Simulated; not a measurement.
# O6La2Mo, PBE: a self-consistent calculation at fixed positions

Program: an electronic-structure code (development build), plane waves with its own PAW datasets. The cell is disordered. It was generated, and needn't be a real material.

## Input

Lengths are in Å, energies in eV and positions fractional. Keys for the starting density, mixing and convergence are left out.

```yaml
crystal:
  lattice:
    - [4.945865, -0.893379, 0.593201]
    - [0.437095, 4.517954, 0.41689]
    - [-0.249124, 0.365011, 5.939525]
  atoms:
    - { symbol: O, position: [0.03001, 0.50482, 0.834916] }
    - { symbol: O, position: [0.445081, 0.173187, 0.523216] }
    - { symbol: O, position: [0.936118, 0.737608, 0.029234] }
    - { symbol: O, position: [0.116834, 0.140013, 0.905708] }
    - { symbol: O, position: [0.095539, 0.120232, 0.616545] }
    - { symbol: O, position: [0.701516, 0.721735, 0.288409] }
    - { symbol: La, position: [0.604334, 0.254685, 0.086026] }
    - { symbol: La, position: [0.189311, 0.668562, 0.403075] }
    - { symbol: Mo, position: [0.700766, 0.834226, 0.712045] }
kpoints:
  mp_grid: { grid: [4, 4, 3], shift: [0.0, 0.0, 0.5] }
magnetization:
  spin_polarized: false
scf:
  occupations: { method: fermi_dirac }
  lower_state_search: "off"
hamiltonian:
  pseudopotentials: { kind: paw }
  xc: pbe
basis:
  ecutwfc: 420
```

## Result

- Free energy: -20850.6028 eV per cell, -2316.7336 eV per atom (its zero depends on the PAW datasets)
- Energy extrapolated to zero smearing: -20850.4524 eV per cell
- Valence electrons: 72
- k-points at the start of the run: 26
- Spin: not polarised

Electrons near each atom are the smooth valence density's integral over a sphere (radii in Å: O 0.95, La 1.40, Mo 1.40). The spheres may overlap, only waves up to 11 Å⁻¹ are summed, and the values aren't ionic charges.

| Atom | Electrons |
|---|---|
| O 1 | 5.49 |
| O 2 | 5.50 |
| O 3 | 5.48 |
| O 4 | 5.42 |
| O 5 | 5.47 |
| O 6 | 5.54 |
| La 7 | 8.20 |
| La 8 | 8.18 |
| Mo 9 | 12.34 |

Long-wave Fourier components of the smooth valence density, as its integral over the cell times exp(-iG·r), in electrons:

| h k l | d, Å | Re | Im |
|---|---|---|---|
| 0 0 1 | 5.873 | -0.64 | 8.62 |
| 1 0 0 | 5.033 | 5.45 | 6.12 |
| 0 1 0 | 4.493 | 4.87 | 6.47 |
| 1 0 1 | 3.975 | 6.75 | 14.0 |
| 0 1 1 | 3.866 | -1.32 | 4.13 |
| 1 0 -1 | 3.685 | 7.08 | -1.05 |
| 1 -1 0 | 3.496 | 8.27 | -3.47 |
| 0 1 -1 | 3.331 | -6.73 | -8.79 |
| 1 1 0 | 3.224 | -15.6 | 5.83 |
| 1 -1 -1 | 3.095 | 7.26 | -9.82 |
| 1 1 1 | 3.038 | 5.50 | -8.58 |
| 0 0 2 | 2.937 | 1.06 | -0.41 |
| 1 -1 1 | 2.921 | -8.64 | 1.24 |
| 1 1 -1 | 2.654 | -2.90 | 8.84 |

This state isn't known to be the ground state.
